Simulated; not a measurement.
# CaI2, HSE06: a self-consistent calculation at fixed positions

Program: an electronic-structure code (development build), plane waves with its own PAW datasets. The cell matches entry 1010836 of the Crystallography Open Database, at 0.991 times its volume per atom.

## Input

Lengths are in Å, energies in eV and positions fractional. Keys for the starting density, mixing and convergence are left out.

```yaml
crystal:
  lattice:
    - [2.232953, 3.867584, 0.0]
    - [-2.232953, 3.867584, 0.0]
    - [0.0, 0.0, 6.938104]
  atoms:
    - { symbol: Ca, position: [0.0, 0.0, 0.0] }
    - { symbol: I, position: [0.33333, 0.33334, 0.25] }
    - { symbol: I, position: [0.66667, 0.66666, 0.75] }
kpoints:
  mp_grid: { grid: [3, 3, 2], shift: [0, 0, 0] }
magnetization:
  spin_polarized: false
scf:
  occupations: { method: fermi_dirac, width: 0.0299 }
hamiltonian:
  pseudopotentials: { kind: paw }
  xc: hse06
basis:
  ecutwfc: 420
```

## Result

The hybrid ran on the mesh above. Its free energy and density were then corrected to a 5×5×3 mesh, by adding the change that a PBE run showed between the two meshes.

- Free energy: -16858.0563 eV per cell, -5619.3521 eV per atom (its zero depends on the PAW datasets)
- Valence electrons: 44
- k-points at the start of the run: 6
- Spin: not polarised

Electrons near each atom are the smooth valence density's integral over a sphere (radii in Å: Ca 1.40, I 1.40). The spheres may overlap, only waves up to 11 Å⁻¹ are summed, and the values aren't ionic charges.

| Atom | Electrons |
|---|---|
| Ca 1 | 8.35 |
| I 2 | 15.17 |
| I 3 | 15.17 |

Long-wave Fourier components of the smooth valence density, as its integral over the cell times exp(-iG·r), in electrons:

| h k l | d, Å | Re | Im |
|---|---|---|---|
| 0 0 1 | 6.938 | 8.53 | 0.00 |
| 0 1 0 | 3.868 | -5.60 | 0.00 |
| 1 0 0 | 3.868 | -5.60 | 0.00 |
| 1 1 0 | 3.868 | -5.60 | 0.00 |
| 0 0 2 | 3.469 | -16.5 | 0.00 |
| 0 1 1 | 3.378 | -13.3 | 0.00 |
| 0 1 -1 | 3.378 | 25.4 | 0.00 |
| 1 0 1 | 3.378 | -13.3 | 0.00 |
| 1 0 -1 | 3.378 | 25.4 | 0.00 |
| 1 1 1 | 3.378 | 25.4 | 0.00 |
| 1 1 -1 | 3.378 | -13.3 | 0.00 |
| 0 1 2 | 2.582 | 13.5 | 0.00 |
| 0 1 -2 | 2.582 | 13.8 | 0.00 |
| 1 0 2 | 2.582 | 13.5 | 0.00 |

This state isn't known to be the ground state.
